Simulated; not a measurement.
# Se4I4As4, r2SCAN: a self-consistent calculation at fixed positions

Program: an electronic-structure code (development build), plane waves with its own PAW datasets. The cell is disordered. It was generated, and needn't be a real material.

## Input

Lengths are in Å, energies in eV and positions fractional. Keys for the starting density, mixing and convergence are left out.

```yaml
crystal:
  lattice:
    - [7.428921, 0.192811, 0.911465]
    - [-0.633428, 7.303736, 0.273932]
    - [-0.395008, 0.056926, 7.539859]
  atoms:
    - { symbol: Se, position: [0.11234, 0.55598, 0.869311] }
    - { symbol: Se, position: [0.839575, 0.327177, 0.180621] }
    - { symbol: Se, position: [0.89632, 0.307634, 0.614277] }
    - { symbol: Se, position: [0.062212, 0.920796, 0.610771] }
    - { symbol: I, position: [0.255128, 0.240506, 0.336711] }
    - { symbol: I, position: [0.11071, 0.665549, 0.287618] }
    - { symbol: I, position: [0.66441, 0.894546, 0.807323] }
    - { symbol: I, position: [0.247634, 0.996563, 0.969111] }
    - { symbol: As, position: [0.437852, 0.339347, 0.707953] }
    - { symbol: As, position: [0.682256, 0.629758, 0.46174] }
    - { symbol: As, position: [0.505774, 0.561744, 0.096842] }
    - { symbol: As, position: [0.582088, 0.971394, 0.234105] }
kpoints:
  mp_grid: { grid: [3, 3, 3], shift: [0.5, 0.0, 0.5] }
magnetization:
  spin_polarized: false
scf:
  occupations: { method: fermi_dirac, width: 0.0586 }
  lower_state_search: "off"
hamiltonian:
  pseudopotentials: { kind: paw }
  xc: r2scan
basis:
  ecutwfc: 500
```

## Result

- Free energy: -71472.1747 eV per cell, -5956.0146 eV per atom (its zero depends on the PAW datasets)
- Energy extrapolated to zero smearing: -71472.1088 eV per cell
- Valence electrons: 192
- k-points at the start of the run: 14
- Spin: not polarised

Electrons near each atom are the smooth valence density's integral over a sphere (radii in Å: Se 1.40, I 1.40, As 1.40). The spheres may overlap, only waves up to 11 Å⁻¹ are summed, and the values aren't ionic charges.

| Atom | Electrons |
|---|---|
| Se 1 | 14.55 |
| Se 2 | 14.57 |
| Se 3 | 14.56 |
| Se 4 | 14.56 |
| I 5 | 14.90 |
| I 6 | 14.96 |
| I 7 | 14.93 |
| I 8 | 14.95 |
| As 9 | 13.38 |
| As 10 | 13.45 |
| As 11 | 13.41 |
| As 12 | 13.43 |

Long-wave Fourier components of the smooth valence density, as its integral over the cell times exp(-iG·r), in electrons:

| h k l | d, Å | Re | Im |
|---|---|---|---|
| 0 0 1 | 7.521 | -1.55 | -5.57 |
| 1 0 0 | 7.456 | 4.21 | -6.44 |
| 0 1 0 | 7.314 | -8.48 | -1.07 |
| 1 0 1 | 5.499 | -16.2 | -4.79 |
| 0 1 1 | 5.389 | 2.65 | 18.4 |
| 1 -1 0 | 5.383 | -2.76 | -2.63 |
| 1 0 -1 | 5.112 | -15.5 | -20.4 |
| 0 1 -1 | 5.109 | 4.36 | -1.40 |
| 1 1 0 | 5.074 | -9.26 | -7.48 |
| 1 -1 1 | 4.405 | -19.9 | 21.9 |
| 1 1 1 | 4.386 | -14.2 | 7.53 |
| 1 -1 -1 | 4.350 | -20.9 | -3.30 |
| 1 1 -1 | 4.047 | 13.4 | -4.22 |
| 0 0 2 | 3.761 | -25.7 | -6.20 |

This state isn't known to be the ground state.
